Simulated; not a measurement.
# Sb3Ca, PBE: a self-consistent calculation at fixed positions

Program: an electronic-structure code (development build), plane waves with its own PAW datasets. The cell is a known structure type with other elements put in, then strained and with its atoms displaced. It was generated, and needn't be a real material.

## Input

Lengths are in Å, energies in eV and positions fractional. Keys for the starting density, mixing and convergence are left out.

```yaml
crystal:
  lattice:
    - [0.058966, 4.493241, 0.005982]
    - [4.637766, 0.058966, 0.06664]
    - [2.26977, 2.269048, -5.148947]
  atoms:
    - { symbol: Sb, position: [0.486485, 0.523275, 0.993195] }
    - { symbol: Ca, position: [0.938855, 0.122534, 0.956137] }
    - { symbol: Sb, position: [0.703875, 0.216977, 0.523586] }
    - { symbol: Sb, position: [0.201756, 0.703941, 0.456386] }
kpoints:
  mp_grid: { grid: [4, 4, 4], shift: [0.0, 0.0, 0.0] }
magnetization:
  spin_polarized: false
scf:
  occupations: { method: fermi_dirac }
  lower_state_search: "off"
hamiltonian:
  pseudopotentials: { kind: paw }
  xc: pbe
basis:
  ecutwfc: 420
```

## Result

- Free energy: -21271.0092 eV per cell, -5317.7523 eV per atom (its zero depends on the PAW datasets)
- Energy extrapolated to zero smearing: -21270.9653 eV per cell
- Valence electrons: 55
- k-points at the start of the run: 36
- Spin: not polarised

Electrons near each atom are the smooth valence density's integral over a sphere (radii in Å: Sb 1.40, Ca 1.40). The spheres may overlap, only waves up to 11 Å⁻¹ are summed, and the values aren't ionic charges.

| Atom | Electrons |
|---|---|
| Sb 1 | 13.12 |
| Ca 2 | 8.59 |
| Sb 3 | 13.04 |
| Sb 4 | 13.04 |

Long-wave Fourier components of the smooth valence density, as its integral over the cell times exp(-iG·r), in electrons:

| h k l | d, Å | Re | Im |
|---|---|---|---|
| 0 0 1 | 5.184 | -4.01 | 1.19 |
| 0 1 0 | 4.279 | -6.94 | -3.63 |
| 0 1 1 | 4.186 | 0.36 | -0.56 |
| 1 0 0 | 4.125 | -4.37 | 1.75 |
| 1 0 1 | 4.119 | -9.86 | 1.24 |
| 1 1 1 | 3.268 | 0.37 | -11.3 |
| 1 -1 0 | 3.185 | -7.23 | 6.61 |
| 0 1 -1 | 2.810 | -8.41 | -3.49 |
| 1 1 0 | 2.793 | 27.4 | 6.11 |
| 1 0 -1 | 2.742 | 0.17 | 1.01 |
| 1 1 2 | 2.737 | 24.6 | 10.1 |
| 1 -1 1 | 2.737 | 24.5 | 9.04 |
| 1 0 2 | 2.736 | 1.15 | 5.55 |
| 0 1 2 | 2.732 | -9.95 | -3.23 |

This state isn't known to be the ground state.
